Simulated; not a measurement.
# Ir3Cr3As3, PBE: a self-consistent calculation at fixed positions

Program: an electronic-structure code (development build), plane waves with its own PAW datasets. The cell is a known structure type with other elements put in, then strained and with its atoms displaced. It was generated, and needn't be a real material.

## Input

Lengths are in Å, energies in eV and positions fractional. Keys for the starting density, mixing and convergence are left out.

```yaml
crystal:
  lattice:
    - [6.212072, 0.006993, -0.004314]
    - [-3.09998, 5.374818, -0.001386]
    - [-0.002583, -0.00245, 3.720154]
  atoms:
    - { symbol: Ir, position: [0.234635, 0.982348, 0.014216] }
    - { symbol: Ir, position: [0.759244, 0.76381, 0.991272] }
    - { symbol: Ir, position: [0.006661, 0.260198, 0.991233] }
    - { symbol: Cr, position: [0.590912, 0.012509, 0.49799] }
    - { symbol: Cr, position: [0.419918, 0.418052, 0.501792] }
    - { symbol: Cr, position: [0.007277, 0.581005, 0.499538] }
    - { symbol: As, position: [0.010673, 0.9991, 0.502079] }
    - { symbol: As, position: [0.335914, 0.670354, 0.000675] }
    - { symbol: As, position: [0.664834, 0.319669, 0.994206] }
kpoints:
  mp_grid: { grid: [4, 4, 5], shift: [0.0, 0.5, 0.5] }
magnetization:
  spin_polarized: false
scf:
  occupations: { method: fermi_dirac }
  lower_state_search: "off"
hamiltonian:
  pseudopotentials: { kind: paw }
  xc: pbe
basis:
  ecutwfc: 420
```

## Result

- Free energy: -60505.4979 eV per cell, -6722.8331 eV per atom (its zero depends on the PAW datasets)
- Energy extrapolated to zero smearing: -60505.3126 eV per cell
- Valence electrons: 138
- k-points at the start of the run: 40
- Spin: not polarised

Electrons near each atom are the smooth valence density's integral over a sphere (radii in Å: Ir 1.40, Cr 1.40, As 1.40). The spheres may overlap, only waves up to 11 Å⁻¹ are summed, and the values aren't ionic charges.

| Atom | Electrons |
|---|---|
| Ir 1 | 16.59 |
| Ir 2 | 16.46 |
| Ir 3 | 16.50 |
| Cr 4 | 13.44 |
| Cr 5 | 13.38 |
| Cr 6 | 13.46 |
| As 7 | 15.21 |
| As 8 | 14.90 |
| As 9 | 14.75 |

Long-wave Fourier components of the smooth valence density, as its integral over the cell times exp(-iG·r), in electrons:

| h k l | d, Å | Re | Im |
|---|---|---|---|
| 1 0 0 | 5.385 | 7.34 | -1.23 |
| 0 1 0 | 5.378 | 6.61 | 0.24 |
| 1 -1 0 | 5.374 | 3.30 | 0.12 |
| 0 0 1 | 3.720 | 15.0 | 0.72 |
| 1 1 0 | 3.108 | 10.7 | 0.20 |
| 2 -1 0 | 3.106 | 8.18 | 0.78 |
| 1 -2 0 | 3.102 | 8.43 | -6.91 |
| 1 0 -1 | 3.063 | -0.35 | -0.25 |
| 0 1 -1 | 3.061 | -2.52 | 2.68 |
| 1 -1 -1 | 3.060 | -2.79 | 0.54 |
| 1 0 1 | 3.058 | -3.72 | 0.66 |
| 1 -1 1 | 3.058 | -4.98 | 2.04 |
| 0 1 1 | 3.058 | -1.45 | 0.48 |
| 2 0 0 | 2.692 | 8.52 | -4.03 |

This state isn't known to be the ground state.
